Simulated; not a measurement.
# AlCl2O2H4, r2SCAN: a self-consistent calculation at fixed positions

Program: an electronic-structure code (development build), plane waves with its own PAW datasets. The cell is a known structure type with other elements put in, at an estimated volume. It was generated, and needn't be a real material.

## Input

Lengths are in Å, energies in eV and positions fractional. Keys for the starting density, mixing and convergence are left out.

```yaml
crystal:
  lattice:
    - [3.736307, 4.312605, 0.0]
    - [3.736307, -4.312605, 0.0]
    - [0.547919, 0.0, -3.63152]
  atoms:
    - { symbol: Al, position: [0.0, 0.0, 0.0] }
    - { symbol: Cl, position: [0.23723, 0.23723, 0.4412] }
    - { symbol: Cl, position: [0.76277, 0.76277, 0.5588] }
    - { symbol: O, position: [0.2342, 0.7658, 0.0] }
    - { symbol: O, position: [0.7658, 0.2342, 0.0] }
    - { symbol: H, position: [0.40955, 0.80195, 0.977] }
    - { symbol: H, position: [0.19805, 0.59045, 0.023] }
    - { symbol: H, position: [0.59045, 0.19805, 0.023] }
    - { symbol: H, position: [0.80195, 0.40955, 0.977] }
kpoints:
  mp_grid: { grid: [3, 3, 5], shift: [0.0, 0.0, 0.5] }
magnetization:
  spin_polarized: false
scf:
  occupations: { method: fermi_dirac }
  lower_state_search: "off"
hamiltonian:
  pseudopotentials: { kind: paw }
  xc: r2scan
basis:
  ecutwfc: 500
```

## Result

- Free energy: -3912.0559 eV per cell, -434.6729 eV per atom (its zero depends on the PAW datasets)
- Energy extrapolated to zero smearing: -3912.0282 eV per cell
- Valence electrons: 33
- k-points at the start of the run: 16
- Spin: not polarised

Electrons near each atom are the smooth valence density's integral over a sphere (radii in Å: Al 1.40, Cl 1.28, O 0.95, H 0.66). The spheres may overlap, only waves up to 11 Å⁻¹ are summed, and the values aren't ionic charges.

| Atom | Electrons |
|---|---|
| Al 1 | 2.13 |
| Cl 2 | 6.24 |
| Cl 3 | 6.24 |
| O 4 | 6.02 |
| O 5 | 6.02 |
| H 6 | 0.99 |
| H 7 | 0.99 |
| H 8 | 0.99 |
| H 9 | 0.99 |

Long-wave Fourier components of the smooth valence density, as its integral over the cell times exp(-iG·r), in electrons:

| h k l | d, Å | Re | Im |
|---|---|---|---|
| 0 1 0 | 5.611 | 2.94 | 0.00 |
| 1 0 0 | 5.611 | 2.94 | 0.00 |
| 1 -1 0 | 4.313 | -1.08 | 0.00 |
| 1 1 0 | 3.695 | 2.72 | 0.00 |
| 0 0 1 | 3.631 | 4.56 | 0.00 |
| 0 1 1 | 3.220 | -2.50 | 0.00 |
| 1 0 1 | 3.220 | -2.50 | 0.00 |
| 0 1 -1 | 2.902 | 2.69 | 0.00 |
| 1 0 -1 | 2.902 | 2.69 | 0.00 |
| 1 1 1 | 2.808 | 15.1 | 0.00 |
| 0 2 0 | 2.806 | -14.9 | 0.00 |
| 2 0 0 | 2.806 | -14.9 | 0.00 |
| 1 -1 1 | 2.778 | -15.2 | 0.00 |
| 1 -1 -1 | 2.778 | -15.2 | 0.00 |

This state isn't known to be the ground state.
